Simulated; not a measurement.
# YTe2La, r2SCAN with spin-orbit coupling: a self-consistent calculation at fixed positions

Program: an electronic-structure code (development build), plane waves with its own PAW datasets. The cell is a known structure type with other elements put in, at an estimated volume. It was generated, and needn't be a real material.

## Input

Lengths are in Å, energies in eV and positions fractional. Keys for the starting density, mixing and convergence are left out.

```yaml
crystal:
  lattice:
    - [2.257374, 3.909882, 0.0]
    - [-2.257374, 3.909882, 0.0]
    - [-2.257374, 1.303291, 7.872727]
  atoms:
    - { symbol: "Y", position: [0.5, 0.0, 0.5] }
    - { symbol: Te, position: [0.26018, 0.47964, 0.78054] }
    - { symbol: Te, position: [0.73982, 0.52036, 0.21946] }
    - { symbol: La, position: [0.0, 0.0, 0.0] }
kpoints:
  mp_grid: { grid: [5, 5, 3], shift: [0.0, 0.5, 0.5] }
magnetization:
  noncollinear: true
  spin_orbit: true
scf:
  occupations: { method: fermi_dirac }
hamiltonian:
  pseudopotentials: { kind: paw_fr }
  xc: r2scan
basis:
  ecutwfc: 500
```

## Result

- Free energy: -24078.3176 eV per cell, -6019.5794 eV per atom (its zero depends on the PAW datasets)
- Energy extrapolated to zero smearing: -24078.2741 eV per cell
- Valence electrons: 54
- k-points at the start of the run: 24
- Spin: spinor wavefunctions, with every site's spin moment under 0.01 μB

Electrons near each atom are the smooth valence density's integral over a sphere (radii in Å: Y 1.40, Te 1.40, La 1.40). The spheres may overlap, only waves up to 11 Å⁻¹ are summed, and the values aren't ionic charges.

| Atom | Electrons |
|---|---|
| Y 1 | 8.66 |
| Te 2 | 14.25 |
| Te 3 | 14.25 |
| La 4 | 8.23 |

Long-wave Fourier components of the smooth valence density, as its integral over the cell times exp(-iG·r), in electrons:

| h k l | d, Å | Re | Im |
|---|---|---|---|
| 0 0 1 | 7.873 | 5.28 | 0.00 |
| 0 0 2 | 3.936 | -8.86 | 0.00 |
| 1 1 0 | 3.857 | -2.33 | 0.00 |
| 0 1 1 | 3.857 | -2.34 | 0.00 |
| 1 0 0 | 3.857 | -2.33 | 0.00 |
| 1 1 1 | 3.712 | -10.3 | 0.00 |
| 0 1 0 | 3.712 | -10.3 | 0.00 |
| 1 0 -1 | 3.712 | -10.3 | 0.00 |
| 0 1 2 | 3.260 | 29.7 | 0.00 |
| 1 0 1 | 3.260 | 29.6 | 0.00 |
| 1 1 -1 | 3.260 | 29.6 | 0.00 |
| 1 1 2 | 3.012 | -7.14 | 0.00 |
| 0 1 -1 | 3.012 | -7.15 | 0.00 |
| 1 0 -2 | 3.012 | -7.14 | 0.00 |

This state isn't known to be the ground state.
